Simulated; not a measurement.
# Au4B4Er2, PBE: a self-consistent calculation at fixed positions

Program: an electronic-structure code (development build), plane waves with its own PAW datasets. The cell is a known structure type with other elements put in, at an estimated volume. It was generated, and needn't be a real material.

## Input

Lengths are in Å, energies in eV and positions fractional. Keys for the starting density, mixing and convergence are left out.

```yaml
crystal:
  lattice:
    - [3.91267391, 3.91267391, 0.0]
    - [-3.91267391, 3.91267391, 0.0]
    - [1.95633745, 1.95633745, -4.63081158]
  atoms:
    - { symbol: Au, position: [0.0, 0.75, 0.5], spin: 0.0 }
    - { symbol: Au, position: [0.5, 0.25, 0.5], spin: 0.0 }
    - { symbol: Au, position: [0.0, 0.25, 0.5], spin: 0.0 }
    - { symbol: Au, position: [0.5, 0.75, 0.5], spin: 0.0 }
    - { symbol: B, position: [0.39, 0.0, 0.22], spin: 0.0 }
    - { symbol: B, position: [0.89, 0.5, 0.22], spin: 0.0 }
    - { symbol: B, position: [0.11, 0.5, 0.78], spin: 0.0 }
    - { symbol: B, position: [0.61, 0.0, 0.78], spin: 0.0 }
    - { symbol: Er, position: [0.0, 0.0, 0.0], spin: 3.0 }
    - { symbol: Er, position: [0.5, 0.5, 0.0], spin: 3.0 }
kpoints:
  mp_grid: { grid: [4, 3, 4], shift: [0.0, 0.5, 0.5] }
magnetization:
  spin_polarized: true
scf:
  occupations: { method: fermi_dirac }
hamiltonian:
  pseudopotentials: { kind: paw }
  xc: pbe
basis:
  ecutwfc: 420
```

## Result

- Free energy: -77395.0728 eV per cell, -7739.5073 eV per atom (its zero depends on the PAW datasets)
- Energy extrapolated to zero smearing: -77394.9053 eV per cell
- Valence electrons: 132
- k-points at the start of the run: 24 (the crystal's symmetry wasn't imposed)
- Spin: collinear
- Total spin moment of the cell: about 5.4 μB

Electrons near each atom are the smooth valence density's integral over a sphere (radii in Å: Au 1.40, B 1.15, Er 1.40). The spheres may overlap, only waves up to 11 Å⁻¹ are summed, and the values aren't ionic charges. The spin moments are the program's own, from other spheres that don't overlap.

| Atom | Electrons | Spin moment, μB |
|---|---|---|
| Au 1 | 18.21 | 0.01 |
| Au 2 | 18.21 | 0.01 |
| Au 3 | 18.21 | 0.01 |
| Au 4 | 18.21 | 0.01 |
| B 5 | 2.69 | 0.00 |
| B 6 | 2.69 | 0.00 |
| B 7 | 2.69 | 0.00 |
| B 8 | 2.69 | 0.00 |
| Er 9 | 19.99 | 2.63 |
| Er 10 | 19.99 | 2.63 |

Long-wave Fourier components of the smooth valence density, as its integral over the cell times exp(-iG·r), in electrons:

| h k l | d, Å | Re | Im |
|---|---|---|---|
| 0 0 1 | 4.631 | -23.5 | 0.00 |
| 1 -1 1 | 3.604 | 26.8 | 0.00 |
| 1 1 1 | 3.604 | 26.8 | 0.00 |
| 1 -1 0 | 3.604 | 26.8 | 0.00 |
| 1 1 0 | 3.604 | 26.8 | 0.00 |
| 0 2 0 | 2.767 | -11.4 | 0.00 |
| 2 0 1 | 2.767 | -11.3 | 0.00 |
| 1 1 2 | 2.424 | 26.1 | 0.00 |
| 1 -1 2 | 2.424 | 26.1 | 0.00 |
| 1 1 -1 | 2.424 | 26.1 | 0.00 |
| 1 -1 -1 | 2.424 | 26.1 | 0.00 |
| 2 0 2 | 2.375 | 61.1 | 0.00 |
| 0 2 1 | 2.375 | 61.1 | 0.00 |
| 0 2 -1 | 2.375 | 61.1 | 0.00 |

This state isn't known to be the ground state. An open f shell has many self-consistent states, and a run often ends in a higher one.
